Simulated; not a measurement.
# Ba2F2Zn2Ge2, PBE0: a self-consistent calculation at fixed positions

Program: an electronic-structure code (development build), plane waves with its own PAW datasets. The cell is a known structure type with other elements put in, then strained and with its atoms displaced. It was generated, and needn't be a real material.

## Input

Lengths are in Å, energies in eV and positions fractional. Keys for the starting density, mixing and convergence are left out.

```yaml
crystal:
  lattice:
    - [4.257334, 0.001715, 0.012743]
    - [0.001715, 4.135085, -0.027268]
    - [0.028075, -0.06008, 9.225903]
  atoms:
    - { symbol: Ba, position: [0.740573, 0.77379, 0.329335] }
    - { symbol: Ba, position: [0.234387, 0.261641, 0.652014] }
    - { symbol: F, position: [0.230194, 0.802451, 0.505503] }
    - { symbol: F, position: [0.759774, 0.286622, 0.526801] }
    - { symbol: Zn, position: [0.268005, 0.78815, 0.006111] }
    - { symbol: Zn, position: [0.763777, 0.287539, 0.004037] }
    - { symbol: Ge, position: [0.237506, 0.248782, 0.169642] }
    - { symbol: Ge, position: [0.712325, 0.704497, 0.827361] }
kpoints:
  mp_grid: { grid: [3, 3, 1], shift: [0, 0, 0] }
magnetization:
  spin_polarized: false
scf:
  occupations: { method: fermi_dirac }
hamiltonian:
  pseudopotentials: { kind: paw }
  xc: pbe0
basis:
  ecutwfc: 420
```

## Result

The hybrid ran on the mesh above. Its free energy and density were then corrected to a 4×4×2 mesh, by adding the change that a PBE run showed between the two meshes.

- Free energy: -28759.2889 eV per cell, -3594.9111 eV per atom (its zero depends on the PAW datasets)
- Valence electrons: 86
- k-points at the start of the run: 5
- Spin: not polarised

Electrons near each atom are the smooth valence density's integral over a sphere (radii in Å: Ba 1.40, F 0.96, Zn 1.40, Ge 1.40). The spheres may overlap, only waves up to 11 Å⁻¹ are summed, and the values aren't ionic charges.

| Atom | Electrons |
|---|---|
| Ba 1 | 7.38 |
| Ba 2 | 7.48 |
| F 3 | 6.78 |
| F 4 | 6.78 |
| Zn 5 | 11.29 |
| Zn 6 | 11.29 |
| Ge 7 | 13.02 |
| Ge 8 | 12.89 |

Long-wave Fourier components of the smooth valence density, as its integral over the cell times exp(-iG·r), in electrons:

| h k l | d, Å | Re | Im |
|---|---|---|---|
| 0 0 1 | 9.225 | 12.8 | 0.25 |
| 0 0 2 | 4.613 | 14.4 | -4.80 |
| 1 0 0 | 4.257 | -0.65 | -0.29 |
| 0 1 0 | 4.135 | -2.07 | -0.77 |
| 1 0 1 | 3.874 | -13.9 | -2.00 |
| 1 0 -1 | 3.857 | 9.25 | 2.55 |
| 0 1 -1 | 3.792 | 7.54 | 4.12 |
| 0 1 1 | 3.755 | -11.8 | -3.70 |
| 1 0 2 | 3.138 | -20.0 | -4.38 |
| 1 0 -2 | 3.119 | 23.2 | 2.10 |
| 0 1 -2 | 3.099 | 25.8 | 0.82 |
| 0 0 3 | 3.075 | -6.02 | 2.38 |
| 0 1 2 | 3.059 | -21.6 | -2.15 |
| 1 1 0 | 2.967 | 1.87 | -13.7 |

This state isn't known to be the ground state.
